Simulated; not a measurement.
# NbI3, PBEsol: a self-consistent calculation at fixed positions

Program: an electronic-structure code (development build), plane waves with its own PAW datasets. The system is an isolated atom, molecule or cluster in a periodic box.

## Input

Lengths are in Å, energies in eV and positions fractional. Keys for the starting density, mixing and convergence are left out.

```yaml
crystal:
  lattice:
    - [12.579936, 0.0, 0.0]
    - [0.0, 15.390907, 0.0]
    - [0.0, 0.0, 15.486716]
  atoms:
    - { symbol: Nb, position: [0.563382989, 0.460774203, 0.486422924] }
    - { symbol: I, position: [0.436617011, 0.442805984, 0.645333838] }
    - { symbol: I, position: [0.544448937, 0.643126019, 0.433210517] }
    - { symbol: I, position: [0.462659919, 0.356873981, 0.354666162] }
kpoints:
  mp_grid: { grid: [1, 1, 1], shift: [0.0, 0.0, 0.0] }
magnetization:
  spin_polarized: false
scf:
  occupations: { method: fermi_dirac }
  lower_state_search: "off"
hamiltonian:
  pseudopotentials: { kind: paw }
  xc: pbesol
basis:
  ecutwfc: 420
```

## Result

- Free energy: -26789.4318 eV per cell, -6697.3579 eV per atom (its zero depends on the PAW datasets)
- Energy extrapolated to zero smearing: -26789.2466 eV per cell
- Valence electrons: 64
- k-points at the start of the run: 1
- Spin: not polarised

Electrons near each atom are the smooth valence density's integral over a sphere (radii in Å: Nb 1.40, I 1.40). The spheres may overlap, only waves up to 11 Å⁻¹ are summed, and the values aren't ionic charges.

| Atom | Electrons |
|---|---|
| Nb 1 | 10.87 |
| I 2 | 15.02 |
| I 3 | 15.02 |
| I 4 | 15.03 |

Long-wave Fourier components of the smooth valence density, as its integral over the cell times exp(-iG·r), in electrons:

| h k l | d, Å | Re | Im |
|---|---|---|---|
| 0 0 1 | 15.487 | -48.0 | -7.84 |
| 0 1 0 | 15.391 | -48.4 | -8.84 |
| 1 0 0 | 12.580 | -58.3 | -1.03 |
| 0 1 1 | 10.917 | 35.8 | 3.65 |
| 0 1 -1 | 10.917 | 37.0 | 1.44 |
| 1 0 1 | 9.764 | 47.9 | 5.47 |
| 1 0 -1 | 9.764 | 39.5 | -10.3 |
| 1 1 0 | 9.740 | 36.4 | 9.06 |
| 1 -1 0 | 9.740 | 51.4 | -6.97 |
| 1 1 1 | 8.245 | -31.2 | -0.12 |
| 1 1 -1 | 8.245 | -24.5 | -0.77 |
| 1 -1 1 | 8.245 | -43.1 | 0.62 |
| 1 -1 -1 | 8.245 | -33.1 | 7.35 |
| 0 0 2 | 7.743 | 13.7 | 13.5 |

This state isn't known to be the ground state.
